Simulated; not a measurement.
# Te3Fe2Br2O5, r2SCAN: a self-consistent calculation at fixed positions

Program: an electronic-structure code (development build), plane waves with its own PAW datasets. The cell is a known structure type with other elements put in, at an estimated volume. It was generated, and needn't be a real material.

## Input

Lengths are in Å, energies in eV and positions fractional. Keys for the starting density, mixing and convergence are left out.

```yaml
crystal:
  lattice:
    - [0.0, 4.018751, 0.0]
    - [4.018751, 0.0, 0.0]
    - [2.009375, 2.009375, -12.124556]
  atoms:
    - { symbol: Te, position: [0.5, 0.5, 0.0] }
    - { symbol: Te, position: [0.343, 0.343, 0.314] }
    - { symbol: Te, position: [0.657, 0.657, 0.686] }
    - { symbol: Fe, position: [0.0788, 0.0788, 0.8424] }
    - { symbol: Fe, position: [0.9212, 0.9212, 0.1576] }
    - { symbol: Br, position: [0.205, 0.205, 0.59] }
    - { symbol: Br, position: [0.795, 0.795, 0.41] }
    - { symbol: O, position: [0.0, 0.0, 0.0] }
    - { symbol: O, position: [0.59, 0.09, 0.82] }
    - { symbol: O, position: [0.09, 0.59, 0.82] }
    - { symbol: O, position: [0.41, 0.91, 0.18] }
    - { symbol: O, position: [0.91, 0.41, 0.18] }
kpoints:
  mp_grid: { grid: [5, 5, 2], shift: [0.5, 0.5, 0.5] }
magnetization:
  spin_polarized: false
scf:
  occupations: { method: gaussian, width: 0.0399 }
  lower_state_search: "off"
hamiltonian:
  pseudopotentials: { kind: paw }
  xc: r2scan
basis:
  ecutwfc: 500
```

## Result

- Free energy: -38372.7678 eV per cell, -3197.7307 eV per atom (its zero depends on the PAW datasets)
- Energy extrapolated to zero smearing: -38372.7650 eV per cell
- Valence electrons: 124
- k-points at the start of the run: 15
- Spin: not polarised

Electrons near each atom are the smooth valence density's integral over a sphere (radii in Å: Te 1.40, Fe 1.40, Br 1.40, O 0.95). The spheres may overlap, only waves up to 11 Å⁻¹ are summed, and the values aren't ionic charges.

| Atom | Electrons |
|---|---|
| Te 1 | 13.66 |
| Te 2 | 13.72 |
| Te 3 | 13.72 |
| Fe 4 | 15.92 |
| Fe 5 | 15.92 |
| Br 6 | 6.05 |
| Br 7 | 6.05 |
| O 8 | 5.56 |
| O 9 | 5.53 |
| O 10 | 5.53 |
| O 11 | 5.53 |
| O 12 | 5.53 |

Long-wave Fourier components of the smooth valence density, as its integral over the cell times exp(-iG·r), in electrons:

| h k l | d, Å | Re | Im |
|---|---|---|---|
| 0 0 1 | 12.125 | 25.2 | 0.00 |
| 0 0 2 | 6.062 | -20.6 | 0.00 |
| 0 0 3 | 4.042 | -6.41 | 0.00 |
| 0 1 0 | 3.965 | 6.24 | 0.00 |
| 0 1 1 | 3.965 | 6.24 | 0.00 |
| 1 0 0 | 3.965 | 6.24 | 0.00 |
| 1 0 1 | 3.965 | 6.24 | 0.00 |
| 0 1 2 | 3.599 | 11.7 | 0.00 |
| 0 1 -1 | 3.599 | 11.7 | 0.00 |
| 1 0 2 | 3.599 | 11.7 | 0.00 |
| 1 0 -1 | 3.599 | 11.7 | 0.00 |
| 0 1 3 | 3.094 | -21.3 | 0.00 |
| 0 1 -2 | 3.094 | -21.3 | 0.00 |
| 1 0 3 | 3.094 | -21.3 | 0.00 |

This state isn't known to be the ground state.
